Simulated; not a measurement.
# Zr4Re8, PBE: a self-consistent calculation at fixed positions

Program: an electronic-structure code (development build), plane waves with its own PAW datasets. The cell is disordered. It was generated, and needn't be a real material.

## Input

Lengths are in Å, energies in eV and positions fractional. Keys for the starting density, mixing and convergence are left out.

```yaml
crystal:
  lattice:
    - [5.995832, -0.496169, -0.05018]
    - [0.614265, 5.999171, -0.368498]
    - [1.390014, 1.938964, 5.795421]
  atoms:
    - { symbol: Zr, position: [0.983903, 0.162239, 0.846489] }
    - { symbol: Zr, position: [0.204566, 0.325001, 0.12634] }
    - { symbol: Zr, position: [0.26028, 0.7945, 0.932628] }
    - { symbol: Zr, position: [0.820911, 0.811063, 0.233161] }
    - { symbol: Re, position: [0.318596, 0.489075, 0.446217] }
    - { symbol: Re, position: [0.387182, 0.917694, 0.267692] }
    - { symbol: Re, position: [0.010672, 0.600496, 0.72617] }
    - { symbol: Re, position: [0.828251, 0.38197, 0.474491] }
    - { symbol: Re, position: [0.699373, 0.844824, 0.837702] }
    - { symbol: Re, position: [0.493577, 0.100814, 0.553286] }
    - { symbol: Re, position: [0.603085, 0.434531, 0.842844] }
    - { symbol: Re, position: [0.012234, 0.002729, 0.489209] }
kpoints:
  mp_grid: { grid: [3, 3, 3], shift: [0.0, 0.5, 0.5] }
magnetization:
  spin_polarized: false
scf:
  occupations: { method: fermi_dirac }
  lower_state_search: "off"
hamiltonian:
  pseudopotentials: { kind: paw }
  xc: pbe
basis:
  ecutwfc: 420
```

## Result

- Free energy: -103668.8328 eV per cell, -8639.0694 eV per atom (its zero depends on the PAW datasets)
- Energy extrapolated to zero smearing: -103668.6247 eV per cell
- Valence electrons: 168
- k-points at the start of the run: 14
- Spin: not polarised

Electrons near each atom are the smooth valence density's integral over a sphere (radii in Å: Zr 1.40, Re 1.40). The spheres may overlap, only waves up to 11 Å⁻¹ are summed, and the values aren't ionic charges.

| Atom | Electrons |
|---|---|
| Zr 1 | 10.74 |
| Zr 2 | 10.58 |
| Zr 3 | 10.61 |
| Zr 4 | 10.46 |
| Re 5 | 13.78 |
| Re 6 | 13.99 |
| Re 7 | 14.26 |
| Re 8 | 14.01 |
| Re 9 | 14.22 |
| Re 10 | 13.90 |
| Re 11 | 13.75 |
| Re 12 | 14.21 |

Long-wave Fourier components of the smooth valence density, as its integral over the cell times exp(-iG·r), in electrons:

| h k l | d, Å | Re | Im |
|---|---|---|---|
| 0 0 1 | 5.919 | -16.4 | 13.8 |
| 1 0 0 | 5.906 | 5.65 | -0.55 |
| 0 1 0 | 5.809 | 4.18 | 3.44 |
| 0 1 1 | 4.867 | -0.31 | 4.12 |
| 1 0 1 | 4.644 | -21.5 | 6.16 |
| 1 -1 0 | 4.212 | -1.00 | 0.53 |
| 1 1 0 | 4.074 | -4.39 | 0.10 |
| 1 1 1 | 4.017 | -7.17 | 0.12 |
| 1 0 -1 | 3.833 | 14.4 | -6.68 |
| 0 1 -1 | 3.672 | -1.08 | 22.0 |
| 1 -1 -1 | 3.540 | 3.49 | 11.4 |
| 1 -1 1 | 3.333 | 15.4 | 3.27 |
| 0 1 2 | 2.990 | -7.84 | -22.5 |
| 0 0 2 | 2.960 | 1.68 | 20.6 |

This state isn't known to be the ground state.
